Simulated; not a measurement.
# Y2Rb2S4, PBE: a self-consistent calculation at fixed positions

Program: an electronic-structure code (development build), plane waves with its own PAW datasets. The cell is strained, with displaced atoms. It was generated, and needn't be a real material.

## Input

Lengths are in Å, energies in eV and positions fractional. Keys for the starting density, mixing and convergence are left out.

```yaml
crystal:
  lattice:
    - [6.312453, 3.594009, -0.059765]
    - [-1.955939, 3.337298, -0.031933]
    - [-2.056225, 0.985161, 7.680092]
  atoms:
    - { symbol: "Y", position: [0.232998, 0.210229, 0.514773] }
    - { symbol: "Y", position: [0.754347, 0.799201, 0.452104] }
    - { symbol: Rb, position: [0.952462, 0.955512, 0.007555] }
    - { symbol: Rb, position: [0.511326, 0.517923, 0.953341] }
    - { symbol: S, position: [0.100482, 0.572798, 0.698365] }
    - { symbol: S, position: [0.598538, 0.164196, 0.706051] }
    - { symbol: S, position: [0.367635, 0.894626, 0.257442] }
    - { symbol: S, position: [0.858565, 0.332644, 0.301914] }
kpoints:
  mp_grid: { grid: [3, 5, 3], shift: [0.5, 0.5, 0.5] }
magnetization:
  spin_polarized: false
scf:
  occupations: { method: fermi_dirac }
  lower_state_search: "off"
hamiltonian:
  pseudopotentials: { kind: paw }
  xc: pbe
basis:
  ecutwfc: 420
```

## Result

- Free energy: -17853.0246 eV per cell, -2231.6281 eV per atom (its zero depends on the PAW datasets)
- Energy extrapolated to zero smearing: -17853.0246 eV per cell
- Valence electrons: 64
- k-points at the start of the run: 23
- Spin: not polarised

Electrons near each atom are the smooth valence density's integral over a sphere (radii in Å: Y 1.40, Rb 1.40, S 1.32). The spheres may overlap, only waves up to 11 Å⁻¹ are summed, and the values aren't ionic charges.

| Atom | Electrons |
|---|---|
| Y 1 | 8.77 |
| Y 2 | 8.95 |
| Rb 3 | 7.50 |
| Rb 4 | 7.54 |
| S 5 | 5.39 |
| S 6 | 5.35 |
| S 7 | 5.25 |
| S 8 | 5.59 |

Long-wave Fourier components of the smooth valence density, as the integral over the cell of the density times exp(-iG·r), in electrons:

| h k l | d, Å | Re | Im |
|---|---|---|---|
| 0 0 1 | 7.684 | -8.53 | -0.23 |
| 1 0 0 | 7.156 | 0.47 | 2.91 |
| 1 0 -1 | 5.753 | -5.28 | 3.87 |
| 1 0 1 | 4.839 | 0.86 | -0.15 |
| 0 0 2 | 3.842 | 8.74 | 3.36 |
| 0 1 0 | 3.765 | 3.10 | -0.55 |
| 0 1 1 | 3.736 | 0.60 | -1.02 |
| 1 0 -2 | 3.657 | 8.80 | 3.64 |
| 2 0 0 | 3.578 | -1.86 | 1.43 |
| 2 0 -1 | 3.480 | 6.84 | -1.76 |
| 1 -1 -1 | 3.391 | 0.10 | -0.78 |
| 1 1 0 | 3.370 | -2.57 | 1.54 |
| 1 -1 0 | 3.295 | 8.47 | 0.35 |
| 1 1 1 | 3.238 | 8.51 | 1.51 |

This state isn't known to be the ground state.
